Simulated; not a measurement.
# Pt4In2Sr4, a composed functional: a self-consistent calculation at fixed positions

Program: an electronic-structure code (development build), plane waves with its own PAW datasets. The cell is strained, with displaced atoms. It was generated, and needn't be a real material.

## Input

Lengths are in Å, energies in eV and positions fractional. Keys for the starting density, mixing and convergence are left out.

```yaml
crystal:
  lattice:
    - [5.237271, 2.954257, -0.006826]
    - [5.28126, -3.029662, -0.034062]
    - [1.970111, -0.050652, -8.295398]
  atoms:
    - { symbol: Pt, position: [0.244139, 1.6e-05, 0.02105] }
    - { symbol: Pt, position: [0.985696, 0.733073, 0.513846] }
    - { symbol: Pt, position: [0.719046, 0.011556, 0.995034] }
    - { symbol: Pt, position: [0.025939, 0.238517, 0.49567] }
    - { symbol: In, position: [0.113727, 0.85031, 0.752333] }
    - { symbol: In, position: [0.901275, 0.114097, 0.227055] }
    - { symbol: Sr, position: [0.473725, 0.254563, 0.649687] }
    - { symbol: Sr, position: [0.817839, 0.47913, 0.855169] }
    - { symbol: Sr, position: [0.514152, 0.800434, 0.346915] }
    - { symbol: Sr, position: [0.210353, 0.45435, 0.136231] }
kpoints:
  mp_grid: { grid: [4, 4, 2], shift: [0.5, 0.5, 0.0] }
magnetization:
  spin_polarized: false
scf:
  occupations: { method: gaussian, width: 0.1644 }
  lower_state_search: "off"
hamiltonian:
  pseudopotentials: { kind: paw }
  xc: { exchange: { rpbe: 0.34, pbe: 0.66 }, correlation: pbe }
basis:
  ecutwfc: 420
```

## Result

- Free energy: -75504.8034 eV per cell, -7550.4803 eV per atom (its zero depends on the PAW datasets)
- Energy extrapolated to zero smearing: -75504.7678 eV per cell
- Valence electrons: 138
- k-points at the start of the run: 16
- Spin: not polarised

Electrons near each atom are the smooth valence density's integral over a sphere (radii in Å: Pt 1.40, In 1.40, Sr 1.40). The spheres may overlap, only waves up to 11 Å⁻¹ are summed, and the values aren't ionic charges.

| Atom | Electrons |
|---|---|
| Pt 1 | 17.10 |
| Pt 2 | 16.90 |
| Pt 3 | 16.95 |
| Pt 4 | 16.89 |
| In 5 | 11.59 |
| In 6 | 11.77 |
| Sr 7 | 8.06 |
| Sr 8 | 8.08 |
| Sr 9 | 8.07 |
| Sr 10 | 8.08 |

Long-wave Fourier components of the smooth valence density, as its integral over the cell times exp(-iG·r), in electrons:

| h k l | d, Å | Re | Im |
|---|---|---|---|
| 0 0 1 | 8.287 | 2.73 | -0.37 |
| 0 1 0 | 5.191 | 31.8 | -2.97 |
| 1 0 0 | 5.137 | 34.6 | -3.16 |
| 1 1 0 | 5.112 | 5.37 | 0.84 |
| 1 1 1 | 4.894 | -5.32 | 1.79 |
| 0 1 1 | 4.674 | 14.8 | -8.90 |
| 1 0 1 | 4.599 | -17.7 | 2.75 |
| 0 1 -1 | 4.168 | 26.4 | 2.07 |
| 1 0 -1 | 4.165 | -19.8 | 0.17 |
| 0 0 2 | 4.144 | 29.1 | -7.04 |
| 1 1 -1 | 3.956 | 10.5 | -2.16 |
| 1 1 2 | 3.668 | -1.09 | -2.58 |
| 0 1 2 | 3.460 | 4.33 | -4.64 |
| 1 0 2 | 3.414 | -1.40 | -2.90 |

This state isn't known to be the ground state.
